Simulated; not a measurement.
# Tm2N4H8, a composed functional: a self-consistent calculation at fixed positions

Program: an electronic-structure code (development build), plane waves with its own PAW datasets. The cell is a known structure type with other elements put in, then strained and with its atoms displaced. It was generated, and needn't be a real material.

## Input

Lengths are in Å, energies in eV and positions fractional. Keys for the starting density, mixing and convergence are left out.

```yaml
crystal:
  lattice:
    - [-0.005514, 5.138143, -0.008117]
    - [5.142012, -0.005514, 0.043185]
    - [2.524977, 2.574448, -5.160202]
  atoms:
    - { symbol: Tm, position: [0.991879, 0.005983, 0.996484] }
    - { symbol: Tm, position: [0.761613, 0.248336, 0.495699] }
    - { symbol: "N", position: [0.235072, 0.24173, 0.515217] }
    - { symbol: "N", position: [0.997693, 0.49362, 0.004101] }
    - { symbol: "N", position: [0.503402, 0.008073, 0.999809] }
    - { symbol: "N", position: [0.746174, 0.756155, 0.500933] }
    - { symbol: H, position: [0.30966, 0.462103, 0.391332] }
    - { symbol: H, position: [0.216568, 0.55971, 0.884592] }
    - { symbol: H, position: [0.308316, 0.14906, 0.380509] }
    - { symbol: H, position: [0.9011, 0.55277, 0.886453] }
    - { symbol: H, position: [0.446458, 0.093028, 0.117042] }
    - { symbol: H, position: [0.529891, 0.694626, 0.608641] }
    - { symbol: H, position: [0.441895, 0.787567, 0.11729] }
    - { symbol: H, position: [0.841969, 0.696893, 0.615488] }
kpoints:
  mp_grid: { grid: [4, 4, 4], shift: [0.5, 0.5, 0.0] }
magnetization:
  spin_polarized: false
scf:
  occupations: { method: fermi_dirac }
  lower_state_search: "off"
hamiltonian:
  pseudopotentials: { kind: paw }
  xc: { exchange: { rpw86: 0.83, b88: 0.17 }, correlation: pbesol }
basis:
  ecutwfc: 420
```

## Result

- Free energy: -27667.9846 eV per cell, -1976.2846 eV per atom (its zero depends on the PAW datasets)
- Energy extrapolated to zero smearing: -27667.6072 eV per cell
- Valence electrons: 74
- k-points at the start of the run: 32
- Spin: not polarised

Electrons near each atom are the smooth valence density's integral over a sphere (radii in Å: Tm 1.40, N 1.02, H 0.66). The spheres may overlap, only waves up to 11 Å⁻¹ are summed, and the values aren't ionic charges.

| Atom | Electrons |
|---|---|
| Tm 1 | 20.87 |
| Tm 2 | 20.86 |
| N 3 | 5.19 |
| N 4 | 5.27 |
| N 5 | 5.32 |
| N 6 | 5.31 |
| H 7 | 0.92 |
| H 8 | 0.96 |
| H 9 | 0.89 |
| H 10 | 1.00 |
| H 11 | 1.12 |
| H 12 | 1.00 |
| H 13 | 0.94 |
| H 14 | 1.03 |

Long-wave Fourier components of the smooth valence density, as its integral over the cell times exp(-iG·r), in electrons:

| h k l | d, Å | Re | Im |
|---|---|---|---|
| 0 0 1 | 5.177 | 0.00 | 0.21 |
| 0 1 0 | 4.636 | 18.4 | -18.8 |
| 1 0 1 | 4.608 | 16.9 | -16.2 |
| 1 0 0 | 4.597 | 19.3 | 18.8 |
| 0 1 1 | 4.575 | 17.0 | 17.0 |
| 1 -1 0 | 3.638 | -0.08 | 3.47 |
| 1 1 1 | 3.631 | -0.06 | 1.56 |
| 1 -1 1 | 2.997 | 15.4 | 0.90 |
| 1 1 0 | 2.986 | 15.6 | -1.21 |
| 1 1 2 | 2.959 | 15.6 | 1.29 |
| 1 -1 -1 | 2.957 | 15.5 | -1.57 |
| 0 1 -1 | 2.888 | 16.4 | 15.4 |
| 1 0 2 | 2.869 | 16.6 | 18.2 |
| 1 0 -1 | 2.861 | 14.6 | -16.1 |

This state isn't known to be the ground state.
